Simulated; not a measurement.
# Ca3F6, PBE: a self-consistent calculation at fixed positions

Program: an electronic-structure code (development build), plane waves with its own PAW datasets. The cell is a known structure type with other elements put in, then strained and with its atoms displaced. It was generated, and needn't be a real material.

## Input

Lengths are in Å, energies in eV and positions fractional. Keys for the starting density, mixing and convergence are left out.

```yaml
crystal:
  lattice:
    - [2.937706, 5.08918, -0.004791]
    - [-2.953632, 5.098375, 0.002233]
    - [-0.007712, -0.001622, 6.46772]
  atoms:
    - { symbol: Ca, position: [0.495985, 0.505911, 0.997597] }
    - { symbol: Ca, position: [0.499887, 0.999204, 0.336844] }
    - { symbol: Ca, position: [0.004004, 0.497214, 0.662765] }
    - { symbol: F, position: [0.206154, 0.220785, 0.505301] }
    - { symbol: F, position: [0.781047, 0.42571, 0.84511] }
    - { symbol: F, position: [0.595483, 0.21433, 0.165527] }
    - { symbol: F, position: [0.782227, 0.794658, 0.511408] }
    - { symbol: F, position: [0.211367, 0.58934, 0.834663] }
    - { symbol: F, position: [0.423173, 0.796916, 0.163693] }
kpoints:
  mp_grid: { grid: [4, 4, 3], shift: [0.5, 0.0, 0.5] }
magnetization:
  spin_polarized: false
scf:
  occupations: { method: fermi_dirac }
  lower_state_search: "off"
hamiltonian:
  pseudopotentials: { kind: paw }
  xc: pbe
basis:
  ecutwfc: 420
```

## Result

- Free energy: -10309.6987 eV per cell, -1145.5221 eV per atom (its zero depends on the PAW datasets)
- Energy extrapolated to zero smearing: -10309.6987 eV per cell
- Valence electrons: 72
- k-points at the start of the run: 24
- Spin: not polarised

Electrons near each atom are the smooth valence density's integral over a sphere (radii in Å: Ca 1.40, F 0.96). The spheres may overlap, only waves up to 11 Å⁻¹ are summed, and the values aren't ionic charges.

| Atom | Electrons |
|---|---|
| Ca 1 | 10.41 |
| Ca 2 | 9.92 |
| Ca 3 | 10.12 |
| F 4 | 6.88 |
| F 5 | 6.86 |
| F 6 | 6.83 |
| F 7 | 6.86 |
| F 8 | 6.86 |
| F 9 | 6.86 |

Long-wave Fourier components of the smooth valence density, as its integral over the cell times exp(-iG·r), in electrons:

| h k l | d, Å | Re | Im |
|---|---|---|---|
| 0 0 1 | 6.468 | 0.39 | 0.63 |
| 0 1 0 | 5.107 | -12.8 | 0.47 |
| 1 1 0 | 5.094 | -11.9 | -0.35 |
| 1 0 0 | 5.093 | -13.0 | 0.49 |
| 0 1 1 | 4.012 | -14.9 | -23.3 |
| 1 0 -1 | 4.006 | -14.6 | -23.0 |
| 0 1 -1 | 4.005 | -13.2 | 24.4 |
| 1 1 -1 | 4.003 | 29.7 | -0.43 |
| 1 1 1 | 4.001 | 28.5 | -1.23 |
| 1 0 1 | 3.997 | -13.4 | 24.0 |
| 0 0 2 | 3.234 | 1.53 | -0.78 |
| 1 2 0 | 2.946 | -9.78 | -0.15 |
| 1 -1 0 | 2.946 | -9.90 | 1.22 |
| 2 1 0 | 2.938 | -9.81 | 1.18 |

This state isn't known to be the ground state.
